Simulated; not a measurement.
# Mn4Ge2O8, PBE +U: a self-consistent calculation at fixed positions

Program: an electronic-structure code (development build), plane waves with its own PAW datasets. The cell is strained, with displaced atoms. It was generated, and needn't be a real material.

## Input

Lengths are in Å, energies in eV and positions fractional. Keys for the starting density, mixing and convergence are left out.

```yaml
crystal:
  lattice:
    - [5.146093, -0.028475, -0.023312]
    - [-0.050186, 9.240201, 0.046501]
    - [-0.013087, 0.014812, 2.964884]
  atoms:
    - { symbol: Mn, position: [0.03908, 0.322528, 0.496666], spin: 4.5 }
    - { symbol: Mn, position: [0.969841, 0.69687, 0.517684], spin: 4.5 }
    - { symbol: Mn, position: [0.585469, 0.169633, 0.434005], spin: -4.5 }
    - { symbol: Mn, position: [0.424829, 0.83838, 0.558081], spin: -4.5 }
    - { symbol: Ge, position: [0.024463, 0.00171, 0.061965] }
    - { symbol: Ge, position: [0.52674, 0.523166, 0.011462] }
    - { symbol: O, position: [0.251355, 0.032019, 0.47444] }
    - { symbol: O, position: [0.765636, 0.958581, 0.612552] }
    - { symbol: O, position: [0.753682, 0.450488, 0.525707] }
    - { symbol: O, position: [0.28607, 0.54792, 0.526886] }
    - { symbol: O, position: [0.389688, 0.302369, 0.987706] }
    - { symbol: O, position: [0.631692, 0.670804, 0.97525] }
    - { symbol: O, position: [0.885687, 0.199877, 0.097724] }
    - { symbol: O, position: [0.155286, 0.816848, 0.013841] }
kpoints:
  mp_grid: { grid: [4, 2, 6], shift: [0.0, 0.5, 0.0] }
magnetization:
  spin_polarized: true
scf:
  occupations: { method: fermi_dirac }
hamiltonian:
  pseudopotentials: { kind: paw }
  xc: pbe
  hubbard: { projectors: atomic, sites: [{ species: Mn, l: d, u_eff: 6.35 }] }
basis:
  ecutwfc: 420
```

## Result

- Free energy: -28712.3985 eV per cell, -2050.8856 eV per atom (its zero depends on the PAW datasets)
- Energy extrapolated to zero smearing: -28712.3964 eV per cell
- Valence electrons: 136
- k-points at the start of the run: 24
- Spin: collinear
- Total spin moment of the cell: about 0.0 μB

Electrons near each atom are the smooth valence density's integral over a sphere (radii in Å: Mn 1.40, Ge 1.40, O 0.95). The spheres may overlap, only waves up to 11 Å⁻¹ are summed, and the values aren't ionic charges. The spin moments are the program's own, from other spheres that don't overlap.

| Atom | Electrons | Spin moment, μB |
|---|---|---|
| Mn 1 | 14.74 | 3.76 |
| Mn 2 | 14.23 | 4.14 |
| Mn 3 | 14.58 | -3.84 |
| Mn 4 | 14.57 | -3.98 |
| Ge 5 | 14.46 | 0.00 |
| Ge 6 | 15.42 | 0.00 |
| O 7 | 5.90 | -0.03 |
| O 8 | 5.75 | -0.01 |
| O 9 | 5.79 | 0.02 |
| O 10 | 5.76 | 0.01 |
| O 11 | 5.68 | -0.01 |
| O 12 | 6.13 | 0.00 |
| O 13 | 5.89 | -0.01 |
| O 14 | 5.91 | -0.01 |

Long-wave Fourier components of the smooth valence density, as its integral over the cell times exp(-iG·r), in electrons:

| h k l | d, Å | Re | Im |
|---|---|---|---|
| 0 1 0 | 9.239 | 3.21 | 1.60 |
| 1 0 0 | 5.146 | 1.17 | -0.10 |
| 0 2 0 | 4.620 | -3.94 | -0.48 |
| 1 -1 0 | 4.516 | 2.71 | -2.93 |
| 1 1 0 | 4.475 | 15.7 | -6.33 |
| 1 -2 0 | 3.456 | -18.9 | -5.22 |
| 1 2 0 | 3.419 | 7.61 | 4.68 |
| 0 3 0 | 3.080 | 0.85 | 5.87 |
| 0 0 1 | 2.965 | -20.9 | -2.06 |
| 0 1 1 | 2.831 | -13.0 | -2.66 |
| 0 1 -1 | 2.815 | 8.84 | 5.10 |
| 1 -3 0 | 2.655 | 39.6 | 6.78 |
| 1 3 0 | 2.630 | 41.9 | -11.9 |
| 1 0 -1 | 2.579 | -4.74 | 4.52 |

This state isn't known to be the ground state.
